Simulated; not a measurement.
# Cr2F6, PBE +U: a self-consistent calculation at fixed positions

Program: an electronic-structure code (development build), plane waves with its own PAW datasets. The cell matches entry 2102657 of the Crystallography Open Database, at 1.028 times its volume per atom.

## Input

Lengths are in Å, energies in eV and positions fractional. Keys for the starting density, mixing and convergence are left out.

```yaml
crystal:
  lattice:
    - [2.35387984, 1.35901118, 4.43868284]
    - [-2.35387984, 1.35901118, 4.43868284]
    - [0.0, -2.71802236, 4.43868284]
  atoms:
    - { symbol: Cr, position: [0.0, 0.0, 0.0] }
    - { symbol: Cr, position: [0.5, 0.5, 0.5] }
    - { symbol: F, position: [0.908, 0.592, 0.25] }
    - { symbol: F, position: [0.25, 0.908, 0.592] }
    - { symbol: F, position: [0.592, 0.25, 0.908] }
    - { symbol: F, position: [0.092, 0.408, 0.75] }
    - { symbol: F, position: [0.75, 0.092, 0.408] }
    - { symbol: F, position: [0.408, 0.75, 0.092] }
kpoints:
  mp_grid: { grid: [5, 5, 5], shift: [0.5, 0.5, 0.5] }
magnetization:
  spin_polarized: true
scf:
  occupations: { method: fermi_dirac }
hamiltonian:
  pseudopotentials: { kind: paw }
  xc: pbe
  hubbard:
    projectors: all-electron-ortho-atomic
    sites: [{ species: Cr, l: d, u_eff: 5.95 }]
basis:
  ecutwfc: 420
```

## Result

- Free energy: -11604.0281 eV per cell, -1450.5035 eV per atom (its zero depends on the PAW datasets)
- Energy extrapolated to zero smearing: -11604.0281 eV per cell
- Valence electrons: 70
- k-points at the start of the run: 63 (the crystal's symmetry wasn't imposed)
- Spin: collinear
- Total spin moment of the cell: about 6.0 μB

Electrons near each atom are the smooth valence density's integral over a sphere (radii in Å: Cr 1.40, F 0.96). The spheres may overlap, only waves up to 11 Å⁻¹ are summed, and the values aren't ionic charges. The spin moments are the program's own, from other spheres that don't overlap.

| Atom | Electrons | Spin moment, μB |
|---|---|---|
| Cr 1 | 14.22 | 2.43 |
| Cr 2 | 14.22 | 2.43 |
| F 3 | 6.79 | 0.00 |
| F 4 | 6.79 | 0.00 |
| F 5 | 6.79 | 0.00 |
| F 6 | 6.79 | 0.00 |
| F 7 | 6.79 | 0.00 |
| F 8 | 6.79 | 0.00 |

Long-wave Fourier components of the smooth valence density, as its integral over the cell times exp(-iG·r), in electrons:

| h k l | d, Å | Re | Im |
|---|---|---|---|
| 0 1 1 | 3.477 | 20.9 | 0.00 |
| 1 0 1 | 3.477 | 20.9 | 0.00 |
| 1 1 0 | 3.477 | 20.9 | 0.00 |
| 2 1 1 | 2.579 | 15.6 | 0.00 |
| 1 2 1 | 2.579 | 15.6 | 0.00 |
| 1 1 2 | 2.579 | 15.6 | 0.00 |
| 1 -1 0 | 2.354 | 1.48 | 0.00 |
| 1 0 -1 | 2.354 | 1.48 | 0.00 |
| 0 1 -1 | 2.354 | 1.48 | 0.00 |
| 2 2 2 | 2.219 | -12.0 | 0.00 |
| 2 0 1 | 2.080 | 21.6 | 0.00 |
| 0 2 1 | 2.080 | -21.6 | 0.00 |
| 2 1 0 | 2.080 | -21.6 | 0.00 |
| 0 1 2 | 2.080 | 21.6 | 0.00 |

This state isn't known to be the ground state.
